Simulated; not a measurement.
# Mn8Si8, PBE: a self-consistent calculation at fixed positions

Program: an electronic-structure code (development build), plane waves with its own PAW datasets. The cell is a slab in vacuum. It was generated, and needn't be a real material.

## Input

Lengths are in Å, energies in eV and positions fractional. Keys for the starting density, mixing and convergence are left out.

```yaml
crystal:
  lattice:
    - [4.4327, 0.0, 0.0]
    - [-0.027163, -4.365305, 0.0]
    - [0.0, 0.0, 24.89205728]
  atoms:
    - { symbol: Mn, position: [0.119311, 0.127249, 0.34913843] }
    - { symbol: Mn, position: [0.21477, 0.092963, 0.51551585] }
    - { symbol: Mn, position: [0.656552, 0.819587, 0.39129025] }
    - { symbol: Mn, position: [0.624803, 0.842786, 0.56044147] }
    - { symbol: Mn, position: [0.905186, 0.422232, 0.43966766] }
    - { symbol: Mn, position: [0.890915, 0.331854, 0.61727949] }
    - { symbol: Mn, position: [0.330011, 0.616633, 0.47513933] }
    - { symbol: Mn, position: [0.37483, 0.604127, 0.65852561] }
    - { symbol: Si, position: [0.861945, 0.867828, 0.48224741] }
    - { symbol: Si, position: [0.858639, 0.781985, 0.64575049] }
    - { symbol: Si, position: [0.328148, 0.113128, 0.43346699] }
    - { symbol: Si, position: [0.331966, 0.131029, 0.61285326] }
    - { symbol: Si, position: [0.16024, 0.709981, 0.39076608] }
    - { symbol: Si, position: [0.177175, 0.676418, 0.57042217] }
    - { symbol: Si, position: [0.622993, 0.384299, 0.34147439] }
    - { symbol: Si, position: [0.649957, 0.289901, 0.52786562] }
kpoints:
  mp_grid: { grid: [4, 4, 1], shift: [0.0, 0.5, 0.0] }
magnetization:
  spin_polarized: false
scf:
  occupations: { method: fermi_dirac }
  lower_state_search: "off"
hamiltonian:
  pseudopotentials: { kind: paw }
  xc: pbe
efield:
  axis: 3
  dipole_correction: true
  amplitude: -0.202
basis:
  ecutwfc: 420
```

## Result

- Free energy: -36271.0314 eV per cell, -2266.9395 eV per atom (its zero depends on the PAW datasets)
- Energy extrapolated to zero smearing: -36270.6602 eV per cell
- Valence electrons: 152
- k-points at the start of the run: 8
- Spin: not polarised

Electrons near each atom are the smooth valence density's integral over a sphere (radii in Å: Mn 1.40, Si 1.40). The spheres may overlap, only waves up to 11 Å⁻¹ are summed, and the values aren't ionic charges.

| Atom | Electrons |
|---|---|
| Mn 1 | 14.86 |
| Mn 2 | 16.02 |
| Mn 3 | 15.38 |
| Mn 4 | 15.86 |
| Mn 5 | 15.56 |
| Mn 6 | 15.33 |
| Mn 7 | 15.62 |
| Mn 8 | 14.76 |
| Si 9 | 4.68 |
| Si 10 | 4.03 |
| Si 11 | 4.61 |
| Si 12 | 4.17 |
| Si 13 | 4.76 |
| Si 14 | 4.41 |
| Si 15 | 3.35 |
| Si 16 | 4.35 |

Long-wave Fourier components of the smooth valence density, as its integral over the cell times exp(-iG·r), in electrons:

| h k l | d, Å | Re | Im |
|---|---|---|---|
| 0 0 1 | 24.892 | -122 | 0.41 |
| 0 0 2 | 12.446 | 54.1 | 1.10 |
| 0 0 3 | 8.297 | 6.27 | -4.22 |
| 0 0 4 | 6.223 | -26.9 | 6.48 |
| 0 0 5 | 4.978 | 11.2 | -5.74 |
| 1 0 0 | 4.433 | 1.31 | -7.28 |
| 0 1 0 | 4.365 | -3.57 | 6.45 |
| 1 0 1 | 4.364 | -0.26 | -3.01 |
| 1 0 -1 | 4.364 | -1.08 | 13.6 |
| 0 1 1 | 4.300 | -2.80 | -18.2 |
| 0 1 -1 | 4.300 | 6.12 | 5.69 |
| 1 0 2 | 4.176 | -0.97 | 6.86 |
| 1 0 -2 | 4.176 | -1.65 | -12.5 |
| 0 0 6 | 4.149 | 13.2 | 2.39 |

This state isn't known to be the ground state.
